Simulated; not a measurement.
# Pt3Bi, PBE: a self-consistent calculation at fixed positions

Program: an electronic-structure code (development build), plane waves with its own PAW datasets. The cell is a known structure type with other elements put in, at an estimated volume. It was generated, and needn't be a real material.

## Input

Lengths are in Å, energies in eV and positions fractional. Keys for the starting density, mixing and convergence are left out.

```yaml
crystal:
  lattice:
    - [4.169908, 0.0, 0.0]
    - [0.0, 4.169908, 0.0]
    - [0.0, 0.0, 4.169908]
  atoms:
    - { symbol: Pt, position: [0.5, 0.5, 0.0] }
    - { symbol: Pt, position: [0.0, 0.5, 0.5] }
    - { symbol: Pt, position: [0.5, 0.0, 0.5] }
    - { symbol: Bi, position: [0.0, 0.0, 0.0] }
kpoints:
  mp_grid: { grid: [4, 4, 4], shift: [0.0, 0.0, 0.0] }
magnetization:
  spin_polarized: false
scf:
  occupations: { method: fermi_dirac }
  lower_state_search: "off"
hamiltonian:
  pseudopotentials: { kind: paw }
  xc: pbe
basis:
  ecutwfc: 420
```

## Result

- Free energy: -49965.5299 eV per cell, -12491.3825 eV per atom (its zero depends on the PAW datasets)
- Energy extrapolated to zero smearing: -49965.4747 eV per cell
- Valence electrons: 69
- k-points at the start of the run: 10
- Spin: not polarised

Electrons near each atom are the smooth valence density's integral over a sphere (radii in Å: Pt 1.40, Bi 1.40). The spheres may overlap, only waves up to 11 Å⁻¹ are summed, and the values aren't ionic charges.

| Atom | Electrons |
|---|---|
| Pt 1 | 16.91 |
| Pt 2 | 16.91 |
| Pt 3 | 16.91 |
| Bi 4 | 12.85 |

Long-wave Fourier components of the smooth valence density, as its integral over the cell times exp(-iG·r), in electrons:

| h k l | d, Å | Re | Im |
|---|---|---|---|
| 0 0 1 | 4.170 | -3.37 | 0.00 |
| 0 1 0 | 4.170 | -3.37 | 0.00 |
| 1 0 0 | 4.170 | -3.37 | 0.00 |
| 0 1 1 | 2.949 | -2.98 | 0.00 |
| 0 1 -1 | 2.949 | -2.98 | 0.00 |
| 1 0 1 | 2.949 | -2.98 | 0.00 |
| 1 0 -1 | 2.949 | -2.98 | 0.00 |
| 1 1 0 | 2.949 | -2.98 | 0.00 |
| 1 -1 0 | 2.949 | -2.98 | 0.00 |
| 1 1 1 | 2.408 | 31.4 | 0.00 |
| 1 1 -1 | 2.408 | 31.4 | 0.00 |
| 1 -1 1 | 2.408 | 31.4 | 0.00 |
| 1 -1 -1 | 2.408 | 31.4 | 0.00 |
| 0 0 2 | 2.085 | 25.3 | 0.00 |

This state isn't known to be the ground state.
